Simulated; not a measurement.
# Ga4Pt4Ca4, r2SCAN: a self-consistent calculation at fixed positions

Program: an electronic-structure code (development build), plane waves with its own PAW datasets. The cell is a known structure type with other elements put in, at an estimated volume. It was generated, and needn't be a real material.

## Input

Lengths are in Å, energies in eV and positions fractional. Keys for the starting density, mixing and convergence are left out.

```yaml
crystal:
  lattice:
    - [7.195744, 0.0, 0.0]
    - [0.0, 4.4882, 0.0]
    - [0.0, 0.0, 7.641402]
  atoms:
    - { symbol: Ga, position: [0.1807, 0.25, 0.0792] }
    - { symbol: Ga, position: [0.3193, 0.75, 0.5792] }
    - { symbol: Ga, position: [0.6807, 0.25, 0.4208] }
    - { symbol: Ga, position: [0.8193, 0.75, 0.9208] }
    - { symbol: Pt, position: [0.2947, 0.25, 0.4063] }
    - { symbol: Pt, position: [0.2053, 0.75, 0.9063] }
    - { symbol: Pt, position: [0.7947, 0.25, 0.0937] }
    - { symbol: Pt, position: [0.7053, 0.75, 0.5937] }
    - { symbol: Ca, position: [0.0062, 0.25, 0.6994] }
    - { symbol: Ca, position: [0.4938, 0.75, 0.1994] }
    - { symbol: Ca, position: [0.5062, 0.25, 0.8006] }
    - { symbol: Ca, position: [0.9938, 0.75, 0.3006] }
kpoints:
  mp_grid: { grid: [3, 4, 3], shift: [0.5, 0.0, 0.0] }
magnetization:
  spin_polarized: false
scf:
  occupations: { method: fermi_dirac }
  lower_state_search: "off"
hamiltonian:
  pseudopotentials: { kind: paw }
  xc: r2scan
basis:
  ecutwfc: 500
```

## Result

- Free energy: -72606.6594 eV per cell, -6050.5550 eV per atom (its zero depends on the PAW datasets)
- Energy extrapolated to zero smearing: -72606.5386 eV per cell
- Valence electrons: 164
- k-points at the start of the run: 12
- Spin: not polarised

Electrons near each atom are the smooth valence density's integral over a sphere (radii in Å: Ga 1.40, Pt 1.40, Ca 1.40). The spheres may overlap, only waves up to 11 Å⁻¹ are summed, and the values aren't ionic charges.

| Atom | Electrons |
|---|---|
| Ga 1 | 12.09 |
| Ga 2 | 12.09 |
| Ga 3 | 12.09 |
| Ga 4 | 12.09 |
| Pt 5 | 17.05 |
| Pt 6 | 17.05 |
| Pt 7 | 17.05 |
| Pt 8 | 17.05 |
| Ca 9 | 8.48 |
| Ca 10 | 8.48 |
| Ca 11 | 8.48 |
| Ca 12 | 8.48 |

Long-wave Fourier components of the smooth valence density, as its integral over the cell times exp(-iG·r), in electrons:

| h k l | d, Å | Re | Im |
|---|---|---|---|
| 1 0 1 | 5.239 | 20.9 | 0.00 |
| 1 0 -1 | 5.239 | 20.9 | 0.00 |
| 0 1 1 | 3.870 | -23.4 | 0.00 |
| 0 1 -1 | 3.870 | 23.4 | 0.00 |
| 0 0 2 | 3.821 | 20.7 | 0.00 |
| 2 0 0 | 3.598 | -43.0 | 0.00 |
| 1 1 1 | 3.408 | 8.26 | 0.00 |
| 1 1 -1 | 3.408 | 8.26 | 0.00 |
| 1 -1 1 | 3.408 | -8.26 | 0.00 |
| 1 -1 -1 | 3.408 | -8.26 | 0.00 |
| 1 0 2 | 3.374 | 12.9 | 0.00 |
| 1 0 -2 | 3.374 | -12.9 | 0.00 |
| 2 0 1 | 3.255 | 1.75 | 0.00 |
| 2 0 -1 | 3.255 | -1.75 | 0.00 |

This state isn't known to be the ground state.
